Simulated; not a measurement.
# O6Ba2MoCo, PBE +U: a self-consistent calculation at fixed positions

Program: an electronic-structure code (development build), plane waves with its own PAW datasets. The cell matches entry 4031513 of the Crystallography Open Database, at 1.013 times its volume per atom.

## Input

Lengths are in Å, energies in eV and positions fractional. Keys for the starting density, mixing and convergence are left out.

```yaml
crystal:
  lattice:
    - [0.0, 4.06025476, 4.06025476]
    - [4.06025476, 0.0, 4.06025476]
    - [4.06025476, 4.06025476, 0.0]
  atoms:
    - { symbol: O, position: [0.7386, 0.2614, 0.2614] }
    - { symbol: O, position: [0.2614, 0.7386, 0.2614] }
    - { symbol: O, position: [0.2614, 0.7386, 0.7386] }
    - { symbol: O, position: [0.7386, 0.2614, 0.7386] }
    - { symbol: O, position: [0.2614, 0.2614, 0.7386] }
    - { symbol: O, position: [0.7386, 0.7386, 0.2614] }
    - { symbol: Ba, position: [0.25, 0.25, 0.25] }
    - { symbol: Ba, position: [0.75, 0.75, 0.75] }
    - { symbol: Mo, position: [0.5, 0.5, 0.5], spin: 2.0 }
    - { symbol: Co, position: [0.0, 0.0, 0.0], spin: -3.0 }
kpoints:
  mp_grid: { grid: [4, 4, 4], shift: [0.0, 0.0, 0.0] }
magnetization:
  spin_polarized: true
scf:
  occupations: { method: fermi_dirac, width: 0.105 }
hamiltonian:
  pseudopotentials: { kind: paw }
  xc: pbe
  hubbard:
    projectors: all-electron-ortho-atomic
    sites:
      - { species: Co, l: d, u_eff: 1.68 }
      - { species: Mo, l: d, u_eff: 2.34 }
basis:
  ecutwfc: 420
```

## Result

- Free energy: -25389.7993 eV per cell, -2538.9799 eV per atom (its zero depends on the PAW datasets)
- Energy extrapolated to zero smearing: -25389.7974 eV per cell
- Valence electrons: 87
- k-points at the start of the run: 36 (the crystal's symmetry wasn't imposed)
- Spin: collinear
- Total spin moment of the cell: about -3.0 μB

Electrons near each atom are the smooth valence density's integral over a sphere (radii in Å: O 0.95, Ba 1.40, Mo 1.40, Co 1.39). The spheres may overlap, only waves up to 11 Å⁻¹ are summed, and the values aren't ionic charges. The spin moments are the program's own, from other spheres that don't overlap.

| Atom | Electrons | Spin moment, μB |
|---|---|---|
| O 1 | 5.71 | -0.05 |
| O 2 | 5.71 | -0.05 |
| O 3 | 5.71 | -0.05 |
| O 4 | 5.71 | -0.05 |
| O 5 | 5.71 | -0.05 |
| O 6 | 5.71 | -0.05 |
| Ba 7 | 7.42 | 0.00 |
| Ba 8 | 7.42 | 0.00 |
| Mo 9 | 13.62 | -0.01 |
| Co 10 | 16.34 | -2.56 |

Long-wave Fourier components of the smooth valence density, as its integral over the cell times exp(-iG·r), in electrons:

| h k l | d, Å | Re | Im |
|---|---|---|---|
| 0 0 1 | 4.688 | 1.89 | 0.00 |
| 0 1 0 | 4.688 | 1.91 | 0.00 |
| 1 0 0 | 4.688 | 1.89 | 0.00 |
| 1 1 1 | 4.688 | 1.89 | 0.00 |
| 0 1 1 | 4.060 | 23.4 | 0.00 |
| 1 0 1 | 4.060 | 23.4 | 0.00 |
| 1 1 0 | 4.060 | 23.4 | 0.00 |
| 0 1 -1 | 2.871 | 17.0 | 0.00 |
| 1 0 -1 | 2.871 | 17.0 | 0.00 |
| 1 1 2 | 2.871 | 17.0 | 0.00 |
| 1 2 1 | 2.871 | 17.0 | 0.00 |
| 1 -1 0 | 2.871 | 17.0 | 0.00 |
| 2 1 1 | 2.871 | 17.0 | 0.00 |
| 0 1 2 | 2.448 | 5.73 | 0.00 |

This state isn't known to be the ground state.
